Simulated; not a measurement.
# In4Au2Ca2, PBE: a self-consistent calculation at fixed positions

Program: an electronic-structure code (development build), plane waves with its own PAW datasets. The cell is strained, with displaced atoms. It was generated, and needn't be a real material.

## Input

Lengths are in Å, energies in eV and positions fractional. Keys for the starting density, mixing and convergence are left out.

```yaml
crystal:
  lattice:
    - [4.528449, 0.029506, -0.048172]
    - [2.229478, -5.402856, -0.159163]
    - [0.080193, -0.19095, -7.645041]
  atoms:
    - { symbol: In, position: [0.408818, 0.292115, 0.952294] }
    - { symbol: In, position: [0.568135, 0.781169, 0.439533] }
    - { symbol: In, position: [0.693499, 0.730153, 0.033128] }
    - { symbol: In, position: [0.386111, 0.226571, 0.548195] }
    - { symbol: Au, position: [0.787509, 0.402546, 0.743017] }
    - { symbol: Au, position: [0.195688, 0.5944, 0.251111] }
    - { symbol: Ca, position: [0.108518, 0.82903, 0.736654] }
    - { symbol: Ca, position: [0.883575, 0.160998, 0.237482] }
kpoints:
  mp_grid: { grid: [4, 4, 3], shift: [0.0, 0.5, 0.5] }
magnetization:
  spin_polarized: false
scf:
  occupations: { method: fermi_dirac, width: 0.0432 }
  lower_state_search: "off"
hamiltonian:
  pseudopotentials: { kind: paw }
  xc: pbe
basis:
  ecutwfc: 420
```

## Result

- Free energy: -52326.7857 eV per cell, -6540.8482 eV per atom (its zero depends on the PAW datasets)
- Energy extrapolated to zero smearing: -52326.7775 eV per cell
- Valence electrons: 110
- k-points at the start of the run: 24
- Spin: not polarised

Electrons near each atom are the smooth valence density's integral over a sphere (radii in Å: In 1.40, Au 1.40, Ca 1.40). The spheres may overlap, only waves up to 11 Å⁻¹ are summed, and the values aren't ionic charges.

| Atom | Electrons |
|---|---|
| In 1 | 11.58 |
| In 2 | 11.59 |
| In 3 | 11.52 |
| In 4 | 11.57 |
| Au 5 | 17.92 |
| Au 6 | 17.90 |
| Ca 7 | 8.47 |
| Ca 8 | 8.47 |

Long-wave Fourier components of the smooth valence density, as its integral over the cell times exp(-iG·r), in electrons:

| h k l | d, Å | Re | Im |
|---|---|---|---|
| 0 0 1 | 7.637 | -0.36 | 0.17 |
| 0 1 0 | 5.412 | -19.2 | 0.19 |
| 0 1 1 | 4.524 | 9.80 | -0.92 |
| 0 1 -1 | 4.315 | -21.8 | 1.09 |
| 1 0 0 | 4.197 | -8.29 | 2.20 |
| 1 1 0 | 4.157 | -1.92 | 4.48 |
| 0 0 2 | 3.818 | -11.3 | -0.67 |
| 1 1 1 | 3.712 | 14.8 | 7.54 |
| 1 0 1 | 3.679 | -8.05 | 4.14 |
| 1 0 -1 | 3.677 | 15.1 | 7.62 |
| 1 1 -1 | 3.592 | -13.1 | 3.21 |
| 0 1 2 | 3.196 | 11.0 | -0.54 |
| 0 1 -2 | 3.049 | 16.3 | 0.63 |
| 1 1 2 | 2.868 | -31.7 | 0.85 |

This state isn't known to be the ground state.
